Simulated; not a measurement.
# Pr2Pt10, PBE: a self-consistent calculation at fixed positions

Program: an electronic-structure code (development build), plane waves with its own PAW datasets. The cell matches entry 1537893 of the Crystallography Open Database, at 0.979 times its volume per atom.

## Input

Lengths are in Å, energies in eV and positions fractional. Keys for the starting density, mixing and convergence are left out.

```yaml
crystal:
  lattice:
    - [5.31021817, 0.0, 4.35402145]
    - [-2.65510909, 4.59878001, 0.0]
    - [5.31021817, 0.0, -4.35402145]
  atoms:
    - { symbol: Pr, position: [0.0, 0.0, 0.0] }
    - { symbol: Pr, position: [0.5, 0.0, 0.5] }
    - { symbol: Pt, position: [0.0, 0.0, 0.5] }
    - { symbol: Pt, position: [0.5, 0.0, 0.0] }
    - { symbol: Pt, position: [0.0, 0.5, 0.5] }
    - { symbol: Pt, position: [0.5, 0.5, 0.0] }
    - { symbol: Pt, position: [0.25, 0.5, 0.75] }
    - { symbol: Pt, position: [0.75, 0.5, 0.25] }
    - { symbol: Pt, position: [0.16665, 0.6667, 0.16665] }
    - { symbol: Pt, position: [0.66665, 0.6667, 0.66665] }
    - { symbol: Pt, position: [0.3333, 0.3333, 0.3333] }
    - { symbol: Pt, position: [0.8333, 0.3333, 0.8333] }
kpoints:
  mp_grid: { grid: [3, 4, 3], shift: [0.5, 0.0, 0.5] }
magnetization:
  spin_polarized: true
scf:
  occupations: { method: fermi_dirac }
hamiltonian:
  pseudopotentials: { kind: paw }
  xc: pbe
basis:
  ecutwfc: 420
```

## Result

- Free energy: -139107.4592 eV per cell, -11592.2883 eV per atom (its zero depends on the PAW datasets)
- Energy extrapolated to zero smearing: -139107.1493 eV per cell
- Valence electrons: 206
- k-points at the start of the run: 19 (the crystal's symmetry wasn't imposed)
- Spin: collinear

Electrons near each atom are the smooth valence density's integral over a sphere (radii in Å: Pr 1.40, Pt 1.40). The spheres may overlap, only waves up to 11 Å⁻¹ are summed, and the values aren't ionic charges. The spin moments are the program's own, from other spheres that don't overlap.

| Atom | Electrons | Spin moment, μB |
|---|---|---|
| Pr 1 | 10.40 | 1.97 |
| Pr 2 | 10.40 | 1.96 |
| Pt 3 | 17.23 | -0.02 |
| Pt 4 | 17.23 | -0.02 |
| Pt 5 | 17.23 | -0.03 |
| Pt 6 | 17.23 | -0.03 |
| Pt 7 | 17.23 | -0.03 |
| Pt 8 | 17.23 | -0.03 |
| Pt 9 | 17.20 | -0.04 |
| Pt 10 | 17.20 | -0.04 |
| Pt 11 | 17.20 | -0.04 |
| Pt 12 | 17.20 | -0.04 |

Long-wave Fourier components of the smooth valence density, as its integral over the cell times exp(-iG·r), in electrons:

| h k l | d, Å | Re | Im |
|---|---|---|---|
| 1 -1 1 | 4.599 | -39.9 | -0.01 |
| 1 0 1 | 4.599 | -40.0 | -0.01 |
| 0 1 0 | 4.599 | -39.9 | 0.00 |
| 1 0 -1 | 4.354 | -11.0 | 0.00 |
| 0 1 -2 | 3.162 | 11.9 | 0.01 |
| 2 -1 0 | 3.162 | 11.9 | -0.01 |
| 0 0 2 | 3.162 | 12.0 | -0.01 |
| 2 0 0 | 3.162 | 12.0 | -0.01 |
| 1 1 -1 | 3.162 | 12.0 | 0.00 |
| 1 -1 -1 | 3.162 | 12.0 | 0.00 |
| 2 -1 2 | 2.655 | 27.9 | 0.02 |
| 1 -2 1 | 2.655 | 27.9 | 0.01 |
| 1 1 1 | 2.655 | 27.9 | 0.01 |
| 2 -2 2 | 2.299 | 38.5 | -0.01 |

This state isn't known to be the ground state. An open f shell has many self-consistent states, and a run often ends in a higher one.
